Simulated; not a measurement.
# Ga15N16, PBE: a self-consistent calculation at fixed positions

Program: an electronic-structure code (development build), plane waves with its own PAW datasets. The cell is a crystal's, with a point defect. It was generated, and needn't be a real material. It carries a charge of -2 e.

## Input

Lengths are in Å, energies in eV and positions fractional. Keys for the starting density, mixing and convergence are left out.

```yaml
crystal:
  lattice:
    - [-4.46379405, 4.46379405, 4.46379405]
    - [4.46379405, -4.46379405, 4.46379405]
    - [4.46379405, 4.46379405, -4.46379405]
  atoms:
    - { symbol: Ga, position: [0.0, 0.25, 0.75] }
    - { symbol: Ga, position: [0.0, 0.5, 0.5] }
    - { symbol: Ga, position: [0.0, 0.75, 0.25] }
    - { symbol: Ga, position: [0.25, 0.0, 0.75] }
    - { symbol: Ga, position: [0.25, 0.25, 0.5] }
    - { symbol: Ga, position: [0.25, 0.5, 0.25] }
    - { symbol: Ga, position: [0.25, 0.75, 0.0] }
    - { symbol: Ga, position: [0.5, 0.0, 0.5] }
    - { symbol: Ga, position: [0.5, 0.25, 0.25] }
    - { symbol: Ga, position: [0.5, 0.5, 0.0] }
    - { symbol: Ga, position: [0.5, 0.75, 0.75] }
    - { symbol: Ga, position: [0.75, 0.0, 0.25] }
    - { symbol: Ga, position: [0.75, 0.25, 0.0] }
    - { symbol: Ga, position: [0.75, 0.5, 0.75] }
    - { symbol: Ga, position: [0.75, 0.75, 0.5] }
    - { symbol: "N", position: [0.247446258, 0.247446258, 0.247446258], spin: 0.25 }
    - { symbol: "N", position: [0.25, 0.5, 0.0] }
    - { symbol: "N", position: [0.25, 0.75, 0.75] }
    - { symbol: "N", position: [0.25, 0.0, 0.5] }
    - { symbol: "N", position: [0.5, 0.25, 0.0] }
    - { symbol: "N", position: [0.5, 0.5, 0.75] }
    - { symbol: "N", position: [0.5, 0.75, 0.5] }
    - { symbol: "N", position: [0.5, 0.0, 0.25] }
    - { symbol: "N", position: [0.75, 0.25, 0.75] }
    - { symbol: "N", position: [0.75, 0.5, 0.5] }
    - { symbol: "N", position: [0.75, 0.75, 0.25] }
    - { symbol: "N", position: [0.752553742, 0.0, 0.0], spin: 0.25 }
    - { symbol: "N", position: [0.0, 0.25, 0.5] }
    - { symbol: "N", position: [0.0, 0.5, 0.25] }
    - { symbol: "N", position: [0.0, 0.752553742, 0.0], spin: 0.25 }
    - { symbol: "N", position: [0.0, 0.0, 0.752553742], spin: 0.25 }
kpoints:
  mp_grid: { grid: [3, 3, 3], shift: [0.0, 0.0, 0.0] }
magnetization:
  spin_polarized: true
scf:
  occupations: { method: fermi_dirac }
hamiltonian:
  pseudopotentials: { kind: paw }
  xc: pbe
basis:
  ecutwfc: 420
total_charge: -2
```

## Result

- Free energy: -62875.8095 eV per cell, -2028.2519 eV per atom (its zero depends on the PAW datasets)
- Energy extrapolated to zero smearing: -62875.7194 eV per cell
- Valence electrons: 277
- k-points at the start of the run: 4
- Spin: collinear

Electrons near each atom are the smooth valence density's integral over a sphere (radii in Å: Ga 1.40, N 1.02). The spheres may overlap, only waves up to 11 Å⁻¹ are summed, and the values aren't ionic charges. The spin moments are the program's own, from other spheres that don't overlap.

| Atom | Electrons | Spin moment, μB |
|---|---|---|
| Ga 1 | 13.17 | 0.00 |
| Ga 2 | 13.20 | 0.00 |
| Ga 3 | 13.17 | 0.00 |
| Ga 4 | 13.17 | 0.00 |
| Ga 5 | 13.17 | 0.00 |
| Ga 6 | 13.17 | 0.00 |
| Ga 7 | 13.17 | 0.00 |
| Ga 8 | 13.20 | 0.00 |
| Ga 9 | 13.17 | 0.00 |
| Ga 10 | 13.20 | 0.00 |
| Ga 11 | 13.17 | 0.00 |
| Ga 12 | 13.17 | 0.00 |
| Ga 13 | 13.17 | 0.00 |
| Ga 14 | 13.17 | 0.00 |
| Ga 15 | 13.17 | 0.00 |
| N 16 | 4.86 | 0.13 |
| N 17 | 5.07 | 0.01 |
| N 18 | 5.07 | 0.01 |
| N 19 | 5.07 | 0.01 |
| N 20 | 5.07 | 0.01 |
| N 21 | 5.07 | 0.01 |
| N 22 | 5.07 | 0.01 |
| N 23 | 5.07 | 0.01 |
| N 24 | 5.07 | 0.01 |
| N 25 | 5.07 | 0.01 |
| N 26 | 5.07 | 0.01 |
| N 27 | 4.86 | 0.13 |
| N 28 | 5.07 | 0.01 |
| N 29 | 5.07 | 0.01 |
| N 30 | 4.86 | 0.13 |
| N 31 | 4.86 | 0.13 |

Long-wave Fourier components of the smooth valence density, as the integral over the cell of the density times exp(-iG·r), in electrons:

| h k l | d, Å | Re | Im |
|---|---|---|---|
| 0 0 1 | 6.313 | -11.3 | 0.00 |
| 0 1 0 | 6.313 | -11.3 | 0.00 |
| 0 1 -1 | 6.313 | -11.3 | 0.00 |
| 1 0 0 | 6.313 | -11.3 | 0.00 |
| 1 0 -1 | 6.313 | -11.3 | 0.00 |
| 1 -1 0 | 6.313 | -11.3 | 0.00 |
| 1 1 -1 | 4.464 | -10.3 | 0.00 |
| 1 -1 1 | 4.464 | -10.3 | 0.00 |
| 1 -1 -1 | 4.464 | -10.3 | 0.00 |
| 0 1 1 | 3.645 | -9.66 | -0.04 |
| 0 1 -2 | 3.645 | -9.66 | -0.04 |
| 0 2 -1 | 3.645 | -9.66 | 0.04 |
| 1 0 1 | 3.645 | -9.66 | -0.04 |
| 1 0 -2 | 3.645 | -9.66 | -0.04 |

This state isn't known to be the ground state.
